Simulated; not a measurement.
# Y8Ir2, a composed functional +U: a self-consistent calculation at fixed positions

Program: an electronic-structure code (development build), plane waves with its own PAW datasets. The cell is disordered. It was generated, and needn't be a real material.

## Input

Lengths are in Å, energies in eV and positions fractional. Keys for the starting density, mixing and convergence are left out.

```yaml
crystal:
  lattice:
    - [6.819809, 0.688351, -1.450889]
    - [0.241895, 7.360961, 0.222208]
    - [1.706344, 0.541729, 6.456473]
  atoms:
    - { symbol: "Y", position: [0.911493, 0.650368, 0.74461] }
    - { symbol: "Y", position: [0.60415, 0.858491, 0.387818] }
    - { symbol: "Y", position: [0.069616, 0.579307, 0.216918] }
    - { symbol: "Y", position: [0.092606, 0.975943, 0.419849] }
    - { symbol: "Y", position: [0.467404, 0.552846, 0.903415] }
    - { symbol: "Y", position: [0.848061, 0.244723, 0.050133] }
    - { symbol: "Y", position: [0.299382, 0.003267, 0.862222] }
    - { symbol: "Y", position: [0.697885, 0.245617, 0.577281] }
    - { symbol: Ir, position: [0.380962, 0.224699, 0.207427] }
    - { symbol: Ir, position: [0.249534, 0.37775, 0.602354] }
kpoints:
  mp_grid: { grid: [3, 3, 3], shift: [0.0, 0.5, 0.5] }
magnetization:
  spin_polarized: false
scf:
  occupations: { method: fermi_dirac }
  lower_state_search: "off"
hamiltonian:
  pseudopotentials: { kind: paw }
  xc: { exchange: r2scan, correlation: pbe }
  hubbard: { projectors: atomic, sites: [{ species: Ir, l: d, u_eff: 0.84 }] }
basis:
  ecutwfc: 500
```

## Result

- Free energy: -54763.7351 eV per cell, -5476.3735 eV per atom (its zero depends on the PAW datasets)
- Energy extrapolated to zero smearing: -54763.5359 eV per cell
- Valence electrons: 122
- k-points at the start of the run: 14
- Spin: not polarised

Electrons near each atom are the smooth valence density's integral over a sphere (radii in Å: Y 1.40, Ir 1.40). The spheres may overlap, only waves up to 11 Å⁻¹ are summed, and the values aren't ionic charges.

| Atom | Electrons |
|---|---|
| Y 1 | 8.79 |
| Y 2 | 8.69 |
| Y 3 | 8.75 |
| Y 4 | 8.80 |
| Y 5 | 8.78 |
| Y 6 | 8.76 |
| Y 7 | 8.70 |
| Y 8 | 8.71 |
| Ir 9 | 15.74 |
| Ir 10 | 15.71 |

Eigenvalues of the Hubbard occupation matrices (for one spin):

- Ir 9 5d: 0.83 0.85 0.88 0.92 0.92
- Ir 10 5d: 0.83 0.85 0.87 0.91 0.93

Long-wave Fourier components of the smooth valence density, as its integral over the cell times exp(-iG·r), in electrons:

| h k l | d, Å | Re | Im |
|---|---|---|---|
| 0 1 0 | 7.265 | -6.23 | -21.2 |
| 1 0 0 | 6.946 | -4.08 | -18.7 |
| 0 0 1 | 6.647 | -7.55 | -2.05 |
| 1 1 0 | 5.346 | -14.2 | 13.1 |
| 0 1 1 | 5.204 | -10.4 | -11.2 |
| 1 0 1 | 4.907 | -5.92 | 2.78 |
| 1 -1 0 | 4.748 | 5.40 | -8.27 |
| 1 0 -1 | 4.704 | -1.83 | -0.34 |
| 0 1 -1 | 4.651 | 1.66 | 11.4 |
| 1 1 1 | 4.422 | 13.7 | -4.79 |
| 1 1 -1 | 3.950 | 1.63 | -17.5 |
| 1 -1 -1 | 3.948 | -4.87 | -9.82 |
| 1 -1 1 | 3.785 | -8.37 | -3.96 |
| 0 2 0 | 3.633 | -5.74 | 0.07 |

This state isn't known to be the ground state.
